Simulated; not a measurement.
# Ce2Te2, PBE: a self-consistent calculation at fixed positions

Program: an electronic-structure code (development build), plane waves with its own PAW datasets. The cell is strained, with displaced atoms. It was generated, and needn't be a real material.

## Input

Lengths are in Å, energies in eV and positions fractional. Keys for the starting density, mixing and convergence are left out.

```yaml
crystal:
  lattice:
    - [-3.1695, 0.050807, 3.172674]
    - [3.173858, -0.03777, 3.177031]
    - [-0.088577, 6.293582, 0.013037]
  atoms:
    - { symbol: Ce, position: [0.999897, 0.989042, 0.996502] }
    - { symbol: Ce, position: [0.48048, 0.508193, 0.507473] }
    - { symbol: Te, position: [0.005808, 0.011704, 0.502991] }
    - { symbol: Te, position: [0.497469, 0.491913, 0.013645] }
kpoints:
  mp_grid: { grid: [4, 4, 3], shift: [0.5, 0.0, 0.5] }
magnetization:
  spin_polarized: false
scf:
  occupations: { method: cold, width: 0.0273 }
  lower_state_search: "off"
hamiltonian:
  pseudopotentials: { kind: paw }
  xc: pbe
basis:
  ecutwfc: 420
```

## Result

- Free energy: -27116.4464 eV per cell, -6779.1116 eV per atom (its zero depends on the PAW datasets)
- Energy extrapolated to zero smearing: -27116.4464 eV per cell
- Valence electrons: 56
- k-points at the start of the run: 24
- Spin: not polarised

Electrons near each atom are the smooth valence density's integral over a sphere (radii in Å: Ce 1.40, Te 1.40). The spheres may overlap, only waves up to 11 Å⁻¹ are summed, and the values aren't ionic charges.

| Atom | Electrons |
|---|---|
| Ce 1 | 9.33 |
| Ce 2 | 9.33 |
| Te 3 | 14.27 |
| Te 4 | 14.27 |

Long-wave Fourier components of the smooth valence density, as its integral over the cell times exp(-iG·r), in electrons:

| h k l | d, Å | Re | Im |
|---|---|---|---|
| 0 0 1 | 6.292 | -0.04 | -0.28 |
| 0 1 0 | 4.490 | -0.03 | -0.63 |
| 1 0 0 | 4.484 | 0.05 | -1.58 |
| 1 0 1 | 3.691 | -9.79 | 2.00 |
| 0 1 -1 | 3.684 | -9.70 | -0.64 |
| 0 1 1 | 3.626 | -9.82 | 1.35 |
| 1 0 -1 | 3.613 | -9.85 | -0.02 |
| 1 1 0 | 3.175 | 29.6 | 0.28 |
| 1 -1 0 | 3.171 | 29.5 | 0.55 |
| 0 0 2 | 3.146 | 29.2 | -2.27 |
| 1 -1 1 | 2.864 | -0.04 | -1.98 |
| 1 1 1 | 2.839 | 0.06 | 1.25 |
| 1 1 -1 | 2.830 | -0.04 | 1.87 |
| 1 -1 -1 | 2.800 | 0.08 | -1.29 |

This state isn't known to be the ground state.
